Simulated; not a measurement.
# VFe3N, PBE0: a self-consistent calculation at fixed positions

Program: an electronic-structure code (development build), plane waves with its own PAW datasets. The cell is a known structure type with other elements put in, at an estimated volume. It was generated, and needn't be a real material.

## Input

Lengths are in Å, energies in eV and positions fractional. Keys for the starting density, mixing and convergence are left out.

```yaml
crystal:
  lattice:
    - [3.613649, 0.0, 0.0]
    - [0.0, 3.613649, 0.0]
    - [0.0, 0.0, 3.613649]
  atoms:
    - { symbol: V, position: [0.0, 0.0, 0.0], spin: 2.0 }
    - { symbol: Fe, position: [0.0, 0.5, 0.5], spin: 4.0 }
    - { symbol: Fe, position: [0.5, 0.0, 0.5], spin: 4.0 }
    - { symbol: Fe, position: [0.5, 0.5, 0.0], spin: 4.0 }
    - { symbol: "N", position: [0.5, 0.5, 0.5] }
kpoints:
  mp_grid: { grid: [5, 5, 5], shift: [0, 0, 0] }
magnetization:
  spin_polarized: true
scf:
  occupations: { method: fermi_dirac, width: 0.0134 }
hamiltonian:
  pseudopotentials: { kind: paw }
  xc: pbe0
basis:
  ecutwfc: 420
```

## Result

- Free energy: -16731.2864 eV per cell, -3346.2573 eV per atom (its zero depends on the PAW datasets)
- Energy extrapolated to zero smearing: -16731.2864 eV per cell
- Valence electrons: 66
- k-points at the start of the run: 10
- Spin: collinear
- Total spin moment of the cell: about 0.5 μB

Electrons near each atom are the smooth valence density's integral over a sphere (radii in Å: V 1.40, Fe 1.40, N 1.02). The spheres may overlap, only waves up to 11 Å⁻¹ are summed, and the values aren't ionic charges. The spin moments are the program's own, from other spheres that don't overlap.

| Atom | Electrons | Spin moment, μB |
|---|---|---|
| V 1 | 12.65 | -1.85 |
| Fe 2 | 17.09 | 2.33 |
| Fe 3 | 17.12 | -2.10 |
| Fe 4 | 17.08 | 2.33 |
| N 5 | 5.66 | -0.04 |

Long-wave Fourier components of the smooth valence density, as its integral over the cell times exp(-iG·r), in electrons:

| h k l | d, Å | Re | Im |
|---|---|---|---|
| 0 0 1 | 3.614 | -6.85 | 0.00 |
| 0 1 0 | 3.614 | -6.77 | 0.00 |
| 1 0 0 | 3.614 | -6.86 | 0.00 |
| 0 1 1 | 2.555 | -0.17 | 0.00 |
| 0 1 -1 | 2.555 | -0.17 | 0.00 |
| 1 0 1 | 2.555 | -0.16 | 0.00 |
| 1 0 -1 | 2.555 | -0.16 | 0.00 |
| 1 1 0 | 2.555 | -0.18 | 0.00 |
| 1 -1 0 | 2.555 | -0.18 | 0.00 |
| 1 1 1 | 2.086 | 29.8 | 0.00 |
| 1 1 -1 | 2.086 | 29.8 | 0.00 |
| 1 -1 1 | 2.086 | 29.8 | 0.00 |
| 1 -1 -1 | 2.086 | 29.8 | 0.00 |
| 0 0 2 | 1.807 | 29.3 | 0.00 |

This state isn't known to be the ground state. A hybrid can settle in a wrong state on a partly filled d or f shell, so these values are doubtful.
